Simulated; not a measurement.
# Ge6CuEu2, PBE: a self-consistent calculation at fixed positions

Program: an electronic-structure code (development build), plane waves with its own PAW datasets. The cell is a known structure type with other elements put in, at an estimated volume. It was generated, and needn't be a real material.

## Input

Lengths are in Å, energies in eV and positions fractional. Keys for the starting density, mixing and convergence are left out.

```yaml
crystal:
  lattice:
    - [-4.06897138, 0.0, 0.0]
    - [0.0, -4.20834386, 0.0]
    - [0.0, 2.10417193, 10.75288216]
  atoms:
    - { symbol: Ge, position: [0.5, 0.126, 0.252] }
    - { symbol: Ge, position: [0.5, 0.554, 0.108] }
    - { symbol: Cu, position: [0.5, 0.233, 0.466] }
    - { symbol: Ge, position: [0.0, 0.28, 0.56] }
    - { symbol: Ge, position: [0.5, 0.897, 0.794] }
    - { symbol: Eu, position: [0.0, 0.0, 0.0] }
    - { symbol: Ge, position: [0.0, 0.392, 0.784] }
    - { symbol: Eu, position: [0.0, 0.667, 0.334] }
    - { symbol: Ge, position: [0.5, 0.782, 0.564] }
kpoints:
  mp_grid: { grid: [5, 4, 2], shift: [0.0, 0.5, 0.0] }
magnetization:
  spin_polarized: true
scf:
  occupations: { method: fermi_dirac }
hamiltonian:
  pseudopotentials: { kind: paw }
  xc: pbe
basis:
  ecutwfc: 420
```

## Result

- Free energy: -49930.8358 eV per cell, -5547.8706 eV per atom (its zero depends on the PAW datasets)
- Energy extrapolated to zero smearing: -49930.7101 eV per cell
- Valence electrons: 137
- k-points at the start of the run: 12
- Spin: collinear
- Total spin moment of the cell: about 0.1 μB

Electrons near each atom are the smooth valence density's integral over a sphere (radii in Å: Ge 1.40, Cu 1.40, Eu 1.40). The spheres may overlap, only waves up to 11 Å⁻¹ are summed, and the values aren't ionic charges. The spin moments are the program's own, from other spheres that don't overlap.

| Atom | Electrons | Spin moment, μB |
|---|---|---|
| Ge 1 | 13.09 | 0.00 |
| Ge 2 | 12.93 | 0.02 |
| Cu 3 | 19.14 | 0.01 |
| Ge 4 | 13.13 | 0.00 |
| Ge 5 | 12.82 | 0.00 |
| Eu 6 | 14.84 | -6.60 |
| Ge 7 | 12.80 | 0.01 |
| Eu 8 | 14.93 | 6.60 |
| Ge 9 | 13.02 | 0.00 |

Long-wave Fourier components of the smooth valence density, as its integral over the cell times exp(-iG·r), in electrons:

| h k l | d, Å | Re | Im |
|---|---|---|---|
| 0 0 1 | 10.753 | -18.2 | -3.38 |
| 0 0 2 | 5.376 | 8.95 | 1.91 |
| 0 1 0 | 4.130 | 5.46 | -10.3 |
| 0 1 -1 | 4.130 | 5.46 | 10.3 |
| 1 0 0 | 4.069 | -14.4 | 0.00 |
| 1 0 1 | 3.806 | 12.2 | 11.0 |
| 1 0 -1 | 3.806 | 12.2 | -11.0 |
| 0 1 1 | 3.629 | 4.68 | 17.2 |
| 0 1 -2 | 3.629 | 4.68 | -17.2 |
| 0 0 3 | 3.584 | -17.1 | -4.47 |
| 1 0 2 | 3.244 | -0.80 | 11.6 |
| 1 0 -2 | 3.244 | -0.80 | -11.6 |
| 0 1 2 | 3.008 | 6.74 | -3.15 |
| 0 1 -3 | 3.008 | 6.74 | 3.15 |

This state isn't known to be the ground state.
